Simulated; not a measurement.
# Re2Ga2Si2, r2SCAN: a self-consistent calculation at fixed positions

Program: an electronic-structure code (development build), plane waves with its own PAW datasets. The cell is strained, with displaced atoms. It was generated, and needn't be a real material.

## Input

Lengths are in Å, energies in eV and positions fractional. Keys for the starting density, mixing and convergence are left out.

```yaml
crystal:
  lattice:
    - [3.241034, -0.009433, -0.007119]
    - [-0.009433, 3.220762, 0.003903]
    - [-0.017951, 0.009841, 8.119957]
  atoms:
    - { symbol: Re, position: [0.732466, 0.731263, 0.730704] }
    - { symbol: Re, position: [0.231912, 0.224736, 0.271862] }
    - { symbol: Ga, position: [0.248753, 0.258032, 0.914344] }
    - { symbol: Ga, position: [0.722646, 0.748353, 0.079397] }
    - { symbol: Si, position: [0.777977, 0.737218, 0.40336] }
    - { symbol: Si, position: [0.256918, 0.230152, 0.565099] }
kpoints:
  mp_grid: { grid: [6, 6, 3], shift: [0.0, 0.0, 0.5] }
magnetization:
  spin_polarized: false
scf:
  occupations: { method: methfessel_paxton, width: 0.0342 }
  lower_state_search: "off"
hamiltonian:
  pseudopotentials: { kind: paw }
  xc: r2scan
basis:
  ecutwfc: 500
```

## Result

- Free energy: -30621.7063 eV per cell, -5103.6177 eV per atom (its zero depends on the PAW datasets)
- Energy extrapolated to zero smearing: -30621.7062 eV per cell
- Valence electrons: 64
- k-points at the start of the run: 56
- Spin: not polarised

Electrons near each atom are the smooth valence density's integral over a sphere (radii in Å: Re 1.40, Ga 1.40, Si 1.40). The spheres may overlap, only waves up to 11 Å⁻¹ are summed, and the values aren't ionic charges.

| Atom | Electrons |
|---|---|
| Re 1 | 13.74 |
| Re 2 | 13.99 |
| Ga 3 | 12.37 |
| Ga 4 | 12.36 |
| Si 5 | 3.99 |
| Si 6 | 3.84 |

Long-wave Fourier components of the smooth valence density, as its integral over the cell times exp(-iG·r), in electrons:

| h k l | d, Å | Re | Im |
|---|---|---|---|
| 0 0 1 | 8.120 | 11.8 | -0.11 |
| 0 0 2 | 4.060 | -7.93 | 1.20 |
| 1 0 0 | 3.241 | -1.33 | -0.19 |
| 0 1 0 | 3.221 | -0.14 | 0.04 |
| 1 0 -1 | 3.015 | 4.96 | 1.56 |
| 1 0 1 | 3.006 | -7.83 | -0.91 |
| 0 1 1 | 2.996 | -6.83 | -1.96 |
| 0 1 -1 | 2.991 | 5.61 | 2.79 |
| 0 0 3 | 2.707 | 5.83 | -0.15 |
| 1 0 -2 | 2.538 | -17.3 | -1.51 |
| 1 0 2 | 2.527 | 15.8 | 2.03 |
| 0 1 2 | 2.526 | 16.2 | 0.40 |
| 0 1 -2 | 2.520 | -17.1 | 0.21 |
| 1 -1 0 | 2.291 | 27.3 | 1.24 |

This state isn't known to be the ground state.
